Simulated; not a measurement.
# Co2N4C, a composed functional: a self-consistent calculation at fixed positions

Program: an electronic-structure code (development build), plane waves with its own PAW datasets. The cell is a crystal's, with a point defect. It was generated, and needn't be a real material.

## Input

Lengths are in Å, energies in eV and positions fractional. Keys for the starting density, mixing and convergence are left out.

```yaml
crystal:
  lattice:
    - [1.680582, 2.809053, 0.030654]
    - [-1.615277, 2.771349, -0.003792]
    - [0.099063, 0.044601, 9.236705]
  atoms:
    - { symbol: Co, position: [0.977048, 0.010001, 0.497879] }
    - { symbol: Co, position: [0.037074, 0.992589, 0.014799] }
    - { symbol: "N", position: [0.685588, 0.656863, 0.374813] }
    - { symbol: "N", position: [0.321584, 0.346211, 0.881106] }
    - { symbol: "N", position: [0.627852, 0.679403, 0.127451] }
    - { symbol: "N", position: [0.310866, 0.32125, 0.621434] }
    - { symbol: C, position: [0.317724, 0.35276, 0.761378] }
kpoints:
  mp_grid: { grid: [6, 6, 2], shift: [0.0, 0.5, 0.5] }
magnetization:
  spin_polarized: false
scf:
  occupations: { method: fermi_dirac }
  lower_state_search: "off"
hamiltonian:
  pseudopotentials: { kind: paw }
  xc: { exchange: { rpbe: 0.55, pbe: 0.45 }, correlation: pbe }
basis:
  ecutwfc: 420
```

## Result

- Free energy: -12040.8152 eV per cell, -1720.1165 eV per atom (its zero depends on the PAW datasets)
- Energy extrapolated to zero smearing: -12040.7169 eV per cell
- Valence electrons: 58
- k-points at the start of the run: 36
- Spin: not polarised

Electrons near each atom are the smooth valence density's integral over a sphere (radii in Å: Co 1.39, N 1.02, C 1.06). The spheres may overlap, only waves up to 11 Å⁻¹ are summed, and the values aren't ionic charges.

| Atom | Electrons |
|---|---|
| Co 1 | 16.36 |
| Co 2 | 16.43 |
| N 3 | 4.35 |
| N 4 | 5.59 |
| N 5 | 4.38 |
| N 6 | 5.16 |
| C 7 | 5.48 |

Long-wave Fourier components of the smooth valence density, as its integral over the cell times exp(-iG·r), in electrons:

| h k l | d, Å | Re | Im |
|---|---|---|---|
| 0 0 1 | 9.235 | 0.17 | 1.63 |
| 0 0 2 | 4.617 | 26.4 | -1.93 |
| 0 0 3 | 3.078 | -0.93 | -5.47 |
| 1 0 0 | 2.866 | 17.0 | -3.84 |
| 0 1 0 | 2.809 | 16.6 | -2.04 |
| 1 1 0 | 2.790 | 16.3 | 0.26 |
| 1 0 1 | 2.755 | 7.93 | -6.56 |
| 1 0 -1 | 2.720 | -9.94 | -3.55 |
| 0 1 -1 | 2.697 | -9.02 | 3.94 |
| 0 1 1 | 2.677 | 8.58 | -1.07 |
| 1 1 1 | 2.677 | -8.38 | -5.63 |
| 1 1 -1 | 2.664 | 9.33 | -0.07 |
| 1 0 2 | 2.461 | 21.5 | -0.93 |
| 0 1 -2 | 2.414 | 22.3 | 3.48 |

This state isn't known to be the ground state.
